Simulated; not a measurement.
# RuNbSn, PBE: a self-consistent calculation at fixed positions

Program: an electronic-structure code (development build), plane waves with its own PAW datasets. The cell is a known structure type with other elements put in, then strained and with its atoms displaced. It was generated, and needn't be a real material.

## Input

Lengths are in Å, energies in eV and positions fractional. Keys for the starting density, mixing and convergence are left out.

```yaml
crystal:
  lattice:
    - [0.020398, 2.904187, 3.015622]
    - [3.103612, -0.101467, 3.137487]
    - [3.06676, 2.989201, -0.064616]
  atoms:
    - { symbol: Ru, position: [0.539787, 0.506956, 0.482672] }
    - { symbol: Nb, position: [0.997958, 0.008894, 0.014933] }
    - { symbol: Sn, position: [0.265421, 0.246266, 0.279895] }
kpoints:
  mp_grid: { grid: [5, 5, 5], shift: [0.5, 0.5, 0.0] }
magnetization:
  spin_polarized: false
scf:
  occupations: { method: fermi_dirac }
  lower_state_search: "off"
hamiltonian:
  pseudopotentials: { kind: paw }
  xc: pbe
basis:
  ecutwfc: 420
```

## Result

- Free energy: -16452.8447 eV per cell, -5484.2816 eV per atom (its zero depends on the PAW datasets)
- Energy extrapolated to zero smearing: -16452.7967 eV per cell
- Valence electrons: 43
- k-points at the start of the run: 63
- Spin: not polarised

Electrons near each atom are the smooth valence density's integral over a sphere (radii in Å: Ru 1.40, Nb 1.40, Sn 1.40). The spheres may overlap, only waves up to 11 Å⁻¹ are summed, and the values aren't ionic charges.

| Atom | Electrons |
|---|---|
| Ru 1 | 15.22 |
| Nb 2 | 11.38 |
| Sn 3 | 12.98 |

Long-wave Fourier components of the smooth valence density, as its integral over the cell times exp(-iG·r), in electrons:

| h k l | d, Å | Re | Im |
|---|---|---|---|
| 0 1 0 | 3.632 | -2.90 | -9.42 |
| 0 0 1 | 3.575 | -4.84 | -11.2 |
| 1 1 1 | 3.474 | -0.62 | 9.76 |
| 1 0 0 | 3.445 | -3.64 | -6.18 |
| 1 1 0 | 3.104 | 8.10 | -2.57 |
| 0 1 1 | 3.075 | 8.43 | 0.98 |
| 1 0 1 | 2.993 | 8.37 | 0.42 |
| 0 1 -1 | 2.224 | 17.1 | 0.39 |
| 1 2 1 | 2.205 | 16.7 | -3.75 |
| 1 0 -1 | 2.165 | 16.1 | -1.33 |
| 1 -1 0 | 2.150 | 16.2 | -1.74 |
| 1 1 2 | 2.140 | 15.6 | -3.91 |
| 2 1 1 | 2.092 | 14.8 | -5.05 |
| 1 2 0 | 1.907 | -1.36 | 6.18 |

This state isn't known to be the ground state.
